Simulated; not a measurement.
# KErS2, PBE: a self-consistent calculation at fixed positions

Program: an electronic-structure code (development build), plane waves with its own PAW datasets. The cell is strained, with displaced atoms. It was generated, and needn't be a real material.

## Input

Lengths are in Å, energies in eV and positions fractional. Keys for the starting density, mixing and convergence are left out.

```yaml
crystal:
  lattice:
    - [2.113151, 3.478284, 0.00978]
    - [-1.998588, 3.412141, 0.035638]
    - [-2.083969, 1.163188, 7.630054]
  atoms:
    - { symbol: K, position: [0.969277, 0.012101, 0.999063] }
    - { symbol: Er, position: [0.494386, 0.994207, 0.496141] }
    - { symbol: S, position: [0.252823, 0.536118, 0.690575] }
    - { symbol: S, position: [0.779364, 0.475643, 0.285905] }
kpoints:
  mp_grid: { grid: [5, 5, 3], shift: [0.5, 0.5, 0.5] }
magnetization:
  spin_polarized: false
scf:
  occupations: { method: cold, width: 0.2769 }
  lower_state_search: "off"
hamiltonian:
  pseudopotentials: { kind: paw }
  xc: pbe
basis:
  ecutwfc: 420
```

## Result

- Free energy: -15434.1757 eV per cell, -3858.5439 eV per atom (its zero depends on the PAW datasets)
- Energy extrapolated to zero smearing: -15434.1403 eV per cell
- Valence electrons: 43
- k-points at the start of the run: 38
- Spin: not polarised

Electrons near each atom are the smooth valence density's integral over a sphere (radii in Å: K 1.40, Er 1.40, S 1.32). The spheres may overlap, only waves up to 11 Å⁻¹ are summed, and the values aren't ionic charges.

| Atom | Electrons |
|---|---|
| K 1 | 7.85 |
| Er 2 | 19.91 |
| S 3 | 5.34 |
| S 4 | 5.30 |

Long-wave Fourier components of the smooth valence density, as its integral over the cell times exp(-iG·r), in electrons:

| h k l | d, Å | Re | Im |
|---|---|---|---|
| 0 0 1 | 7.609 | -15.4 | -0.69 |
| 0 0 2 | 3.804 | 16.4 | -0.05 |
| 1 0 0 | 3.536 | -9.66 | 0.48 |
| 0 1 1 | 3.449 | -9.27 | -1.33 |
| 1 0 -1 | 3.421 | 14.9 | 2.36 |
| 1 1 0 | 3.398 | -9.24 | -0.56 |
| 0 1 0 | 3.312 | 14.7 | 0.37 |
| 1 1 1 | 3.309 | 14.6 | 2.56 |
| 1 0 1 | 3.028 | 24.6 | 1.74 |
| 0 1 2 | 2.994 | 24.3 | 1.46 |
| 1 1 -1 | 2.931 | 23.8 | 0.21 |
| 1 0 -2 | 2.824 | -6.95 | 0.45 |
| 1 1 2 | 2.767 | -6.85 | -1.04 |
| 0 1 -1 | 2.744 | -6.93 | -0.79 |

This state isn't known to be the ground state.
